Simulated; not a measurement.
# Co2P2, PBE: a self-consistent calculation at fixed positions

Program: an electronic-structure code (development build), plane waves with its own PAW datasets. The cell is a known structure type with other elements put in, at an estimated volume. It was generated, and needn't be a real material.

## Input

Lengths are in Å, energies in eV and positions fractional. Keys for the starting density, mixing and convergence are left out.

```yaml
crystal:
  lattice:
    - [2.60444483, 2.60444483, 0.0]
    - [-2.60444483, 2.60444483, 0.0]
    - [0.0, 0.0, 5.20888965]
  atoms:
    - { symbol: Co, position: [0.0, 0.0, 0.0], spin: 4.0 }
    - { symbol: Co, position: [0.5, 0.5, 0.5], spin: 4.0 }
    - { symbol: P, position: [0.5, 0.0, 0.25] }
    - { symbol: P, position: [0.0, 0.5, 0.75] }
kpoints:
  mp_grid: { grid: [5, 5, 4], shift: [0.5, 0.5, 0.0] }
magnetization:
  spin_polarized: true
scf:
  occupations: { method: gaussian, width: 0.026 }
hamiltonian:
  pseudopotentials: { kind: paw }
  xc: pbe
basis:
  ecutwfc: 420
```

## Result

- Free energy: -11763.9692 eV per cell, -2940.9923 eV per atom (its zero depends on the PAW datasets)
- Energy extrapolated to zero smearing: -11763.9687 eV per cell
- Valence electrons: 44
- k-points at the start of the run: 18
- Spin: collinear, with every site's spin moment under 0.01 μB

Electrons near each atom are the smooth valence density's integral over a sphere (radii in Å: Co 1.39, P 1.39). The spheres may overlap, only waves up to 11 Å⁻¹ are summed, and the values aren't ionic charges.

| Atom | Electrons |
|---|---|
| Co 1 | 16.91 |
| Co 2 | 16.91 |
| P 3 | 4.73 |
| P 4 | 4.73 |

Long-wave Fourier components of the smooth valence density, as its integral over the cell times exp(-iG·r), in electrons:

| h k l | d, Å | Re | Im |
|---|---|---|---|
| 0 1 1 | 3.007 | 25.2 | -3.47 |
| 0 1 -1 | 3.007 | 25.2 | 3.47 |
| 1 0 1 | 3.007 | 25.2 | 3.47 |
| 1 0 -1 | 3.007 | 25.2 | -3.47 |
| 1 1 0 | 2.604 | 20.8 | 0.00 |
| 1 -1 0 | 2.604 | 20.8 | 0.00 |
| 0 0 2 | 2.604 | 20.8 | 0.00 |
| 0 2 0 | 1.842 | 18.0 | 0.00 |
| 2 0 0 | 1.842 | 18.0 | 0.00 |
| 1 1 2 | 1.842 | 18.0 | 0.00 |
| 1 1 -2 | 1.842 | 18.0 | 0.00 |
| 1 -1 2 | 1.842 | 18.0 | 0.00 |
| 1 -1 -2 | 1.842 | 18.0 | 0.00 |
| 1 2 1 | 1.571 | 14.9 | -0.38 |

This state isn't known to be the ground state.
